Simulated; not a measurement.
# Ba2Ti2O6, PBE +U: a self-consistent calculation at fixed positions

Program: an electronic-structure code (development build), plane waves with its own PAW datasets. The cell matches entry 9014627 of the Crystallography Open Database, at 0.965 times its volume per atom.

## Input

Lengths are in Å, energies in eV and positions fractional. Keys for the starting density, mixing and convergence are left out.

```yaml
crystal:
  lattice:
    - [-3.93316179, 0.0, 0.0]
    - [0.0, -2.80170835, 2.81129275]
    - [0.0, 5.60341669, 5.6225855]
  atoms:
    - { symbol: Ba, position: [0.0, 0.0, 0.0] }
    - { symbol: Ba, position: [0.0, 0.0, 0.5] }
    - { symbol: Ti, position: [0.5, 0.5143, 0.25715] }
    - { symbol: Ti, position: [0.5, 0.5143, 0.75715] }
    - { symbol: O, position: [0.0, 0.489, 0.2445] }
    - { symbol: O, position: [0.0, 0.489, 0.7445] }
    - { symbol: O, position: [0.5, 0.99223, 0.252215] }
    - { symbol: O, position: [0.5, 0.99223, 0.752215] }
    - { symbol: O, position: [0.5, 0.50443, 0.496115] }
    - { symbol: O, position: [0.5, 0.50443, 0.996115] }
kpoints:
  mp_grid: { grid: [5, 5, 3], shift: [0.5, 0.0, 0.5] }
magnetization:
  spin_polarized: true
scf:
  occupations: { method: fermi_dirac }
hamiltonian:
  pseudopotentials: { kind: paw }
  xc: pbe
  hubbard:
    projectors: atomic
    sites: [{ species: Ti, l: d, u: 7.74, j: 0.95 }]
basis:
  ecutwfc: 420
```

## Result

- Free energy: -20303.6528 eV per cell, -2030.3653 eV per atom (its zero depends on the PAW datasets)
- Energy extrapolated to zero smearing: -20303.6528 eV per cell
- Valence electrons: 80
- k-points at the start of the run: 24
- Spin: collinear, with every site's spin moment under 0.01 μB

Electrons near each atom are the smooth valence density's integral over a sphere (radii in Å: Ba 1.40, Ti 1.40, O 0.95). The spheres may overlap, only waves up to 11 Å⁻¹ are summed, and the values aren't ionic charges.

| Atom | Electrons |
|---|---|
| Ba 1 | 7.48 |
| Ba 2 | 7.48 |
| Ti 3 | 11.85 |
| Ti 4 | 11.85 |
| O 5 | 5.76 |
| O 6 | 5.76 |
| O 7 | 5.76 |
| O 8 | 5.76 |
| O 9 | 5.76 |
| O 10 | 5.76 |

Long-wave Fourier components of the smooth valence density, as its integral over the cell times exp(-iG·r), in electrons:

| h k l | d, Å | Re | Im |
|---|---|---|---|
| 0 1 0 | 3.969 | -16.8 | 1.64 |
| 0 0 2 | 3.969 | -16.8 | 1.64 |
| 1 0 0 | 3.933 | -16.9 | 0.00 |
| 0 1 2 | 2.811 | 10.5 | -1.64 |
| 0 1 -2 | 2.802 | 10.8 | 0.00 |
| 1 1 0 | 2.794 | 10.7 | -2.50 |
| 1 -1 0 | 2.794 | 10.7 | 2.50 |
| 1 0 2 | 2.794 | 10.7 | -2.50 |
| 1 0 -2 | 2.794 | 10.7 | 2.50 |
| 1 1 2 | 2.287 | 14.1 | 3.35 |
| 1 -1 -2 | 2.287 | 14.1 | -3.35 |
| 1 1 -2 | 2.282 | 13.9 | 0.00 |
| 1 -1 2 | 2.282 | 13.9 | 0.00 |
| 0 2 0 | 1.984 | 29.1 | -0.56 |

This state isn't known to be the ground state.
